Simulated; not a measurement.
# F6CuSn, r2SCAN: a self-consistent calculation at fixed positions

Program: an electronic-structure code (development build), plane waves with its own PAW datasets. The cell is strained, with displaced atoms. It was generated, and needn't be a real material.

## Input

Lengths are in Å, energies in eV and positions fractional. Keys for the starting density, mixing and convergence are left out.

```yaml
crystal:
  lattice:
    - [2.592101, 4.634088, -0.080281]
    - [-2.637583, 4.660347, -0.046549]
    - [-2.652713, 1.496443, 4.59297]
  atoms:
    - { symbol: F, position: [0.418579, 0.574336, 0.257909] }
    - { symbol: F, position: [0.038803, 0.198568, 0.242096] }
    - { symbol: F, position: [0.786574, 0.798883, 0.237888] }
    - { symbol: F, position: [0.586397, 0.446282, 0.730182] }
    - { symbol: F, position: [0.978361, 0.816005, 0.743387] }
    - { symbol: F, position: [0.178939, 0.235098, 0.726142] }
    - { symbol: Cu, position: [0.513974, 0.95242, 0.532091] }
    - { symbol: Sn, position: [0.960568, 0.051006, 0.98207] }
kpoints:
  mp_grid: { grid: [4, 5, 4], shift: [0.0, 0.0, 0.5] }
magnetization:
  spin_polarized: false
scf:
  occupations: { method: fermi_dirac, width: 0.0377 }
  lower_state_search: "off"
hamiltonian:
  pseudopotentials: { kind: paw }
  xc: r2scan
basis:
  ecutwfc: 500
```

## Result

- Free energy: -17526.2758 eV per cell, -2190.7845 eV per atom (its zero depends on the PAW datasets)
- Energy extrapolated to zero smearing: -17526.2384 eV per cell
- Valence electrons: 75
- k-points at the start of the run: 40
- Spin: not polarised

Electrons near each atom are the smooth valence density's integral over a sphere (radii in Å: F 0.96, Cu 1.40, Sn 1.40). The spheres may overlap, only waves up to 11 Å⁻¹ are summed, and the values aren't ionic charges.

| Atom | Electrons |
|---|---|
| F 1 | 6.65 |
| F 2 | 6.68 |
| F 3 | 6.67 |
| F 4 | 6.82 |
| F 5 | 6.64 |
| F 6 | 6.68 |
| Cu 7 | 17.64 |
| Sn 8 | 12.67 |

Long-wave Fourier components of the smooth valence density, as its integral over the cell times exp(-iG·r), in electrons:

| h k l | d, Å | Re | Im |
|---|---|---|---|
| 0 0 1 | 4.596 | -7.32 | 4.28 |
| 1 1 0 | 4.440 | -1.89 | -5.38 |
| 0 1 1 | 4.341 | 0.18 | -3.67 |
| 1 0 0 | 4.278 | -0.75 | 3.75 |
| 1 0 -1 | 3.835 | 22.5 | 2.42 |
| 0 1 0 | 3.817 | 19.4 | 1.94 |
| 1 1 1 | 3.803 | 20.0 | 1.86 |
| 1 1 -1 | 2.806 | 23.2 | 3.53 |
| 0 1 2 | 2.750 | 23.3 | -2.58 |
| 1 0 1 | 2.712 | 23.1 | 0.66 |
| 1 2 1 | 2.677 | 11.0 | 2.21 |
| 2 1 0 | 2.653 | 4.69 | 2.89 |
| 1 -1 -1 | 2.615 | 3.62 | 1.09 |
| 1 0 -2 | 2.383 | -10.1 | -2.90 |

This state isn't known to be the ground state.
